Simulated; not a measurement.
# Pb8RbCr4, a composed functional: a self-consistent calculation at fixed positions

Program: an electronic-structure code (development build), plane waves with its own PAW datasets. The cell is a slab in vacuum. It was generated, and needn't be a real material.

## Input

Lengths are in Å, energies in eV and positions fractional. Keys for the starting density, mixing and convergence are left out.

```yaml
crystal:
  lattice:
    - [9.448664, 0.0, 0.0]
    - [1.141451, 10.769508, 0.0]
    - [0.0, 0.0, 11.700488]
  atoms:
    - { symbol: Pb, position: [0.694809, 0.391474, 0.019757] }
    - { symbol: Pb, position: [0.346251, 0.790423, 0.249413] }
    - { symbol: Pb, position: [0.97358, 0.751998, 0.156815] }
    - { symbol: Pb, position: [0.078511, 0.447244, 0.11628] }
    - { symbol: Rb, position: [0.027334, 0.09298, 0.142209] }
    - { symbol: Pb, position: [0.421724, 0.457715, 0.234347] }
    - { symbol: Pb, position: [0.629028, 0.719786, 0.038846] }
    - { symbol: Cr, position: [0.534533, 0.267965, 0.130423] }
    - { symbol: Cr, position: [0.5237, 0.914979, 0.144574] }
    - { symbol: Pb, position: [0.413423, 0.109193, 0.244508] }
    - { symbol: Pb, position: [0.649411, 0.07798, 0.024069] }
    - { symbol: Cr, position: [0.226001, 0.612649, 0.185033] }
    - { symbol: Cr, position: [0.838026, 0.55889, 0.088789] }
kpoints:
  mp_grid: { grid: [2, 2, 1], shift: [0.0, 0.5, 0.0] }
magnetization:
  spin_polarized: false
scf:
  occupations: { method: fermi_dirac }
  lower_state_search: "off"
hamiltonian:
  pseudopotentials: { kind: paw }
  xc: { exchange: b88, correlation: lda }
basis:
  ecutwfc: 420
```

## Result

- Free energy: -113322.4176 eV per cell, -8717.1090 eV per atom (its zero depends on the PAW datasets)
- Energy extrapolated to zero smearing: -113321.9369 eV per cell
- Valence electrons: 177
- k-points at the start of the run: 2
- Spin: not polarised

Electrons near each atom are the smooth valence density's integral over a sphere (radii in Å: Pb 1.40, Rb 1.40, Cr 1.40). The spheres may overlap, only waves up to 11 Å⁻¹ are summed, and the values aren't ionic charges.

| Atom | Electrons |
|---|---|
| Pb 1 | 12.18 |
| Pb 2 | 12.17 |
| Pb 3 | 12.08 |
| Pb 4 | 12.20 |
| Rb 5 | 7.44 |
| Pb 6 | 12.19 |
| Pb 7 | 12.12 |
| Cr 8 | 13.46 |
| Cr 9 | 13.34 |
| Pb 10 | 12.17 |
| Pb 11 | 12.14 |
| Cr 12 | 13.49 |
| Cr 13 | 13.39 |

Long-wave Fourier components of the smooth valence density, as its integral over the cell times exp(-iG·r), in electrons:

| h k l | d, Å | Re | Im |
|---|---|---|---|
| 0 0 1 | 11.700 | 98.2 | -114 |
| 0 1 0 | 10.770 | -18.6 | 11.0 |
| 1 0 0 | 9.396 | -36.2 | 6.24 |
| 0 1 1 | 7.924 | -2.44 | 11.5 |
| 0 1 -1 | 7.924 | -27.6 | -8.33 |
| 1 1 0 | 7.481 | -13.7 | 16.6 |
| 1 0 1 | 7.326 | -34.5 | 55.6 |
| 1 0 -1 | 7.326 | 11.2 | 9.69 |
| 1 -1 0 | 6.737 | -31.2 | -13.2 |
| 1 1 1 | 6.303 | 2.98 | 11.7 |
| 1 1 -1 | 6.303 | -32.2 | -1.92 |
| 0 0 2 | 5.850 | -13.7 | -88.6 |
| 1 -1 1 | 5.838 | -24.0 | 11.3 |
| 1 -1 -1 | 5.838 | -9.97 | -29.1 |

This state isn't known to be the ground state.
